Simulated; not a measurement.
# BGeBr4Li, a composed functional: a self-consistent calculation at fixed positions

Program: an electronic-structure code (development build), plane waves with its own PAW datasets. The cell is a known structure type with other elements put in, at an estimated volume. It was generated, and needn't be a real material.

## Input

Lengths are in Å, energies in eV and positions fractional. Keys for the starting density, mixing and convergence are left out.

```yaml
crystal:
  lattice:
    - [-4.35711, 4.353006, 0.0]
    - [0.0, 4.353006, 4.708633]
    - [4.35711, 4.353006, 0.0]
  atoms:
    - { symbol: B, position: [0.254, 0.492, 0.254] }
    - { symbol: Ge, position: [0.75, 0.5, 0.75] }
    - { symbol: Br, position: [0.615, 0.284, 0.101] }
    - { symbol: Br, position: [0.101, 0.284, 0.615] }
    - { symbol: Br, position: [0.857, 0.78, 0.857] }
    - { symbol: Br, position: [0.363, 0.78, 0.363] }
    - { symbol: Li, position: [0.008, 0.984, 0.008] }
kpoints:
  mp_grid: { grid: [2, 3, 2], shift: [0, 0, 0] }
magnetization:
  spin_polarized: false
scf:
  occupations: { method: gaussian, width: 0.0535 }
hamiltonian:
  pseudopotentials: { kind: paw }
  xc: { exchange: pbe, correlation: pbe, exx: { coeff: 0.124 } }
basis:
  ecutwfc: 420
```

## Result

The hybrid ran on the mesh above. Its free energy and density were then corrected to a 4×4×4 mesh, by adding the change that a PBE run showed between the two meshes.

- Free energy: -15791.1687 eV per cell, -2255.8812 eV per atom (its zero depends on the PAW datasets)
- Valence electrons: 48
- k-points at the start of the run: 6
- Spin: not polarised

Electrons near each atom are the smooth valence density's integral over a sphere (radii in Å: B 1.15, Ge 1.40, Br 1.40, Li 1.40). The spheres may overlap, only waves up to 11 Å⁻¹ are summed, and the values aren't ionic charges.

| Atom | Electrons |
|---|---|
| B 1 | 2.10 |
| Ge 2 | 12.97 |
| Br 3 | 6.15 |
| Br 4 | 6.15 |
| Br 5 | 6.10 |
| Br 6 | 6.10 |
| Li 7 | 3.14 |

Long-wave Fourier components of the smooth valence density, as its integral over the cell times exp(-iG·r), in electrons:

| h k l | d, Å | Re | Im |
|---|---|---|---|
| 0 0 1 | 5.154 | 2.45 | 10.1 |
| 0 1 1 | 5.154 | 2.45 | -10.1 |
| 1 0 0 | 5.154 | 2.45 | 10.1 |
| 1 1 0 | 5.154 | 2.45 | -10.1 |
| 0 1 0 | 4.709 | -11.6 | 0.27 |
| 1 0 -1 | 4.357 | 15.4 | 0.00 |
| 1 1 1 | 4.353 | 15.2 | 0.00 |
| 1 -1 -1 | 3.198 | -6.79 | -12.6 |
| 1 1 -1 | 3.198 | -6.79 | 12.6 |
| 1 2 1 | 3.196 | -11.9 | -12.3 |
| 1 0 1 | 3.196 | -11.9 | 12.3 |
| 0 1 2 | 3.079 | 1.08 | 0.00 |
| 2 1 0 | 3.079 | 1.08 | 0.00 |
| 0 1 -1 | 2.797 | 1.55 | 8.26 |

This state isn't known to be the ground state.
